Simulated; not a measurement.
# C2OBH5, r2SCAN: a self-consistent calculation at fixed positions

Program: an electronic-structure code (development build), plane waves with its own PAW datasets. The system is an isolated atom, molecule or cluster in a periodic box.

## Input

Lengths are in Å, energies in eV and positions fractional. Keys for the starting density, mixing and convergence are left out.

```yaml
crystal:
  lattice:
    - [12.455849, 0.0, 0.0]
    - [0.0, 13.848201, 0.0]
    - [0.0, 0.0, 12.546011]
  atoms:
    - { symbol: C, position: [0.538100764, 0.426443493, 0.482282225] }
    - { symbol: O, position: [0.561867519, 0.355363059, 0.52369477] }
    - { symbol: C, position: [0.522019073, 0.526957269, 0.541392313] }
    - { symbol: B, position: [0.470776413, 0.60825586, 0.47060663] }
    - { symbol: H, position: [0.514866563, 0.432603405, 0.396979934] }
    - { symbol: H, position: [0.604913405, 0.549475659, 0.573210254] }
    - { symbol: H, position: [0.467709662, 0.512827575, 0.607752701] }
    - { symbol: H, position: [0.395086595, 0.644636941, 0.499386414] }
    - { symbol: H, position: [0.503173193, 0.628589869, 0.392247299] }
kpoints:
  mp_grid: { grid: [1, 1, 1], shift: [0.0, 0.0, 0.0] }
magnetization:
  spin_polarized: false
scf:
  occupations: { method: fermi_dirac }
  lower_state_search: "off"
hamiltonian:
  pseudopotentials: { kind: paw }
  xc: r2scan
basis:
  ecutwfc: 500
```

## Result

- Free energy: -1306.0561 eV per cell, -145.1173 eV per atom (its zero depends on the PAW datasets)
- Energy extrapolated to zero smearing: -1306.0561 eV per cell
- Valence electrons: 22
- k-points at the start of the run: 1
- Spin: not polarised

Electrons near each atom are the smooth valence density's integral over a sphere (radii in Å: C 1.06, O 0.95, B 1.15, H 0.66). The spheres may overlap, only waves up to 11 Å⁻¹ are summed, and the values aren't ionic charges.

| Atom | Electrons |
|---|---|
| C 1 | 5.28 |
| O 2 | 6.06 |
| C 3 | 4.52 |
| B 4 | 3.48 |
| H 5 | 0.87 |
| H 6 | 0.78 |
| H 7 | 0.87 |
| H 8 | 0.86 |
| H 9 | 0.89 |

Long-wave Fourier components of the smooth valence density, as its integral over the cell times exp(-iG·r), in electrons:

| h k l | d, Å | Re | Im |
|---|---|---|---|
| 0 1 0 | 13.848 | -17.2 | -2.58 |
| 0 0 1 | 12.546 | -20.4 | 0.80 |
| 1 0 0 | 12.456 | -20.3 | 3.11 |
| 0 1 1 | 9.298 | 16.6 | 1.86 |
| 0 1 -1 | 9.298 | 15.1 | 3.48 |
| 1 1 0 | 9.261 | 18.7 | 0.03 |
| 1 -1 0 | 9.261 | 13.1 | -4.79 |
| 1 0 1 | 8.839 | 18.2 | -3.59 |
| 1 0 -1 | 8.839 | 19.3 | -2.30 |
| 1 1 1 | 7.451 | -17.7 | 0.51 |
| 1 1 -1 | 7.451 | -17.0 | -1.01 |
| 1 -1 1 | 7.451 | -10.9 | 5.35 |
| 1 -1 -1 | 7.451 | -13.0 | 4.16 |
| 0 2 0 | 6.924 | 6.45 | 2.80 |

This state isn't known to be the ground state.
